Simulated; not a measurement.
# Mn4Ge2O8, PBE +U: a self-consistent calculation at fixed positions

Program: an electronic-structure code (development build), plane waves with its own PAW datasets. The cell is a slab in vacuum. It was generated, and needn't be a real material.

## Input

Lengths are in Å, energies in eV and positions fractional. Keys for the starting density, mixing and convergence are left out.

```yaml
crystal:
  lattice:
    - [5.281913, 0.0, 0.0]
    - [-0.032061, -2.97711, 0.0]
    - [0.0, 0.0, 23.608026]
  atoms:
    - { symbol: Mn, position: [0.079695, 0.48403, 0.323962], spin: 4.5 }
    - { symbol: Mn, position: [0.95145, 0.456499, 0.078179], spin: 4.5 }
    - { symbol: Mn, position: [0.528051, 0.487958, 0.285082], spin: 4.5 }
    - { symbol: Mn, position: [0.403496, 0.511354, 0.1315], spin: 4.5 }
    - { symbol: Ge, position: [0.962055, 0.051535, 0.202148] }
    - { symbol: Ge, position: [0.460133, 0.93217, 0.013866] }
    - { symbol: O, position: [0.278142, 0.417748, 0.207436] }
    - { symbol: O, position: [0.807377, 0.511723, 0.183748] }
    - { symbol: O, position: [0.727464, 0.430004, 0.37338] }
    - { symbol: O, position: [0.251531, 0.436118, 0.023101] }
    - { symbol: O, position: [0.36493, 0.974886, 0.319475] }
    - { symbol: O, position: [0.627118, 0.021098, 0.078113] }
    - { symbol: O, position: [0.872727, 0.938207, 0.265085] }
    - { symbol: O, position: [0.159768, 0.99903, 0.122611] }
kpoints:
  mp_grid: { grid: [4, 6, 1], shift: [0.0, 0.0, 0.0] }
magnetization:
  spin_polarized: true
scf:
  occupations: { method: fermi_dirac }
hamiltonian:
  pseudopotentials: { kind: paw }
  xc: pbe
  hubbard:
    sites: [{ species: Mn, l: d, u_eff: 1.18 }]
    projectors: all-electron-ortho-atomic
basis:
  ecutwfc: 420
```

## Result

- Free energy: -28716.2952 eV per cell, -2051.1639 eV per atom (its zero depends on the PAW datasets)
- Energy extrapolated to zero smearing: -28716.2294 eV per cell
- Valence electrons: 136
- k-points at the start of the run: 14
- Spin: collinear
- Total spin moment of the cell: about 1.9 μB

Electrons near each atom are the smooth valence density's integral over a sphere (radii in Å: Mn 1.40, Ge 1.40, O 0.95). The spheres may overlap, only waves up to 11 Å⁻¹ are summed, and the values aren't ionic charges. The spin moments are the program's own, from other spheres that don't overlap.

| Atom | Electrons | Spin moment, μB |
|---|---|---|
| Mn 1 | 14.12 | 3.93 |
| Mn 2 | 14.29 | 3.91 |
| Mn 3 | 14.56 | -3.33 |
| Mn 4 | 14.70 | -3.64 |
| Ge 5 | 15.41 | 0.00 |
| Ge 6 | 13.90 | 0.02 |
| O 7 | 5.68 | -0.01 |
| O 8 | 5.91 | -0.01 |
| O 9 | 5.29 | 0.88 |
| O 10 | 5.77 | 0.03 |
| O 11 | 5.73 | -0.02 |
| O 12 | 5.76 | 0.04 |
| O 13 | 5.91 | 0.02 |
| O 14 | 5.79 | 0.01 |

Long-wave Fourier components of the smooth valence density, as its integral over the cell times exp(-iG·r), in electrons:

| h k l | d, Å | Re | Im |
|---|---|---|---|
| 0 0 1 | 23.608 | 43.3 | -94.9 |
| 0 0 2 | 11.804 | -22.3 | -27.0 |
| 0 0 3 | 7.869 | 18.7 | -7.87 |
| 0 0 4 | 5.902 | 0.22 | -31.6 |
| 1 0 0 | 5.282 | -0.37 | -8.76 |
| 1 0 1 | 5.154 | -8.92 | -15.2 |
| 1 0 -1 | 5.154 | -2.62 | -1.73 |
| 1 0 2 | 4.821 | -16.3 | -8.04 |
| 1 0 -2 | 4.821 | -8.33 | 0.18 |
| 0 0 5 | 4.722 | -12.4 | 0.02 |
| 1 0 3 | 4.385 | -15.6 | -3.31 |
| 1 0 -3 | 4.385 | -11.0 | -5.92 |
| 1 0 4 | 3.936 | -13.6 | 7.93 |
| 1 0 -4 | 3.936 | -3.53 | -5.18 |

This state isn't known to be the ground state.
